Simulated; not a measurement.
# PrBPd3, r2SCAN: a self-consistent calculation at fixed positions

Program: an electronic-structure code (development build), plane waves with its own PAW datasets. The cell is a known structure type with other elements put in, at an estimated volume. It was generated, and needn't be a real material.

## Input

Lengths are in Å, energies in eV and positions fractional. Keys for the starting density, mixing and convergence are left out.

```yaml
crystal:
  lattice:
    - [4.142149, 0.0, 0.0]
    - [0.0, 4.142149, 0.0]
    - [0.0, 0.0, 4.142149]
  atoms:
    - { symbol: Pr, position: [0.0, 0.0, 0.0] }
    - { symbol: B, position: [0.5, 0.5, 0.5] }
    - { symbol: Pd, position: [0.0, 0.5, 0.5] }
    - { symbol: Pd, position: [0.5, 0.0, 0.5] }
    - { symbol: Pd, position: [0.5, 0.5, 0.0] }
kpoints:
  mp_grid: { grid: [4, 4, 4], shift: [0.5, 0.5, 0.5] }
magnetization:
  spin_polarized: false
scf:
  occupations: { method: fermi_dirac }
  lower_state_search: standard
hamiltonian:
  pseudopotentials: { kind: paw }
  xc: r2scan
basis:
  ecutwfc: 500
```

## Result

- Free energy: -28063.0745 eV per cell, -5612.6149 eV per atom (its zero depends on the PAW datasets)
- Energy extrapolated to zero smearing: -28062.8906 eV per cell
- Valence electrons: 70
- k-points at the start of the run: 4
- Spin: not polarised

Electrons near each atom are the smooth valence density's integral over a sphere (radii in Å: Pr 1.40, B 1.15, Pd 1.40). The spheres may overlap, only waves up to 11 Å⁻¹ are summed, and the values aren't ionic charges.

| Atom | Electrons |
|---|---|
| Pr 1 | 10.59 |
| B 2 | 3.46 |
| Pd 3 | 17.77 |
| Pd 4 | 17.77 |
| Pd 5 | 17.77 |

Long-wave Fourier components of the smooth valence density, as its integral over the cell times exp(-iG·r), in electrons:

| h k l | d, Å | Re | Im |
|---|---|---|---|
| 0 0 1 | 4.142 | -8.14 | 0.00 |
| 0 1 0 | 4.142 | -8.14 | 0.00 |
| 1 0 0 | 4.142 | -8.14 | 0.00 |
| 0 1 1 | 2.929 | -4.75 | 0.00 |
| 0 1 -1 | 2.929 | -4.75 | 0.00 |
| 1 0 1 | 2.929 | -4.75 | 0.00 |
| 1 0 -1 | 2.929 | -4.75 | 0.00 |
| 1 1 0 | 2.929 | -4.75 | 0.00 |
| 1 -1 0 | 2.929 | -4.75 | 0.00 |
| 1 1 1 | 2.392 | 31.0 | 0.00 |
| 1 1 -1 | 2.392 | 31.0 | 0.00 |
| 1 -1 1 | 2.392 | 31.0 | 0.00 |
| 1 -1 -1 | 2.392 | 31.0 | 0.00 |
| 0 0 2 | 2.071 | 26.5 | 0.00 |

This state isn't known to be the ground state.
